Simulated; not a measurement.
# Li2S2Rb2, a composed functional: a self-consistent calculation at fixed positions

Program: an electronic-structure code (development build), plane waves with its own PAW datasets. The cell is disordered. It was generated, and needn't be a real material.

## Input

Lengths are in Å, energies in eV and positions fractional. Keys for the starting density, mixing and convergence are left out.

```yaml
crystal:
  lattice:
    - [5.761073, -0.362853, 1.013861]
    - [-1.101562, 5.203047, -0.764399]
    - [1.180051, -0.342771, 5.744595]
  atoms:
    - { symbol: Li, position: [0.027573, 0.055675, 0.653609] }
    - { symbol: Li, position: [0.554984, 0.910775, 0.917517] }
    - { symbol: S, position: [0.856337, 0.619561, 0.122004] }
    - { symbol: S, position: [0.19886, 0.538478, 0.767436] }
    - { symbol: Rb, position: [0.2891, 0.437987, 0.211939] }
    - { symbol: Rb, position: [0.618771, 0.11116, 0.442022] }
kpoints:
  mp_grid: { grid: [4, 4, 4], shift: [0.5, 0.0, 0.5] }
magnetization:
  spin_polarized: false
scf:
  occupations: { method: fermi_dirac }
  lower_state_search: "off"
hamiltonian:
  pseudopotentials: { kind: paw }
  xc: { exchange: { pbe: 0.64, b88: 0.36 }, correlation: pbe }
basis:
  ecutwfc: 420
```

## Result

- Free energy: -8761.0032 eV per cell, -1460.1672 eV per atom (its zero depends on the PAW datasets)
- Energy extrapolated to zero smearing: -8760.9460 eV per cell
- Valence electrons: 36
- k-points at the start of the run: 32
- Spin: not polarised

Electrons near each atom are the smooth valence density's integral over a sphere (radii in Å: Li 1.40, S 1.32, Rb 1.40). The spheres may overlap, only waves up to 11 Å⁻¹ are summed, and the values aren't ionic charges.

| Atom | Electrons |
|---|---|
| Li 1 | 2.48 |
| Li 2 | 2.46 |
| S 3 | 5.19 |
| S 4 | 5.26 |
| Rb 5 | 7.54 |
| Rb 6 | 7.50 |

Long-wave Fourier components of the smooth valence density, as the integral over the cell of the density times exp(-iG·r), in electrons:

| h k l | d, Å | Re | Im |
|---|---|---|---|
| 0 0 1 | 5.398 | -0.04 | -4.41 |
| 1 0 0 | 5.311 | -2.02 | -2.23 |
| 0 1 0 | 5.093 | -4.91 | -1.95 |
| 1 0 1 | 4.607 | 4.97 | 0.86 |
| 1 -1 0 | 4.161 | -3.23 | 6.42 |
| 1 -1 1 | 4.127 | 1.04 | -2.99 |
| 0 1 -1 | 4.010 | -4.82 | 1.92 |
| 0 1 1 | 3.459 | -8.24 | 9.27 |
| 1 1 0 | 3.328 | -4.72 | 10.7 |
| 1 0 -1 | 3.289 | 0.40 | -4.31 |
| 1 1 1 | 2.980 | -0.18 | 0.02 |
| 1 -1 -1 | 2.823 | 3.99 | 1.47 |
| 2 -1 1 | 2.816 | -6.53 | -1.78 |
| 1 0 2 | 2.802 | -5.34 | 2.02 |

This state isn't known to be the ground state.
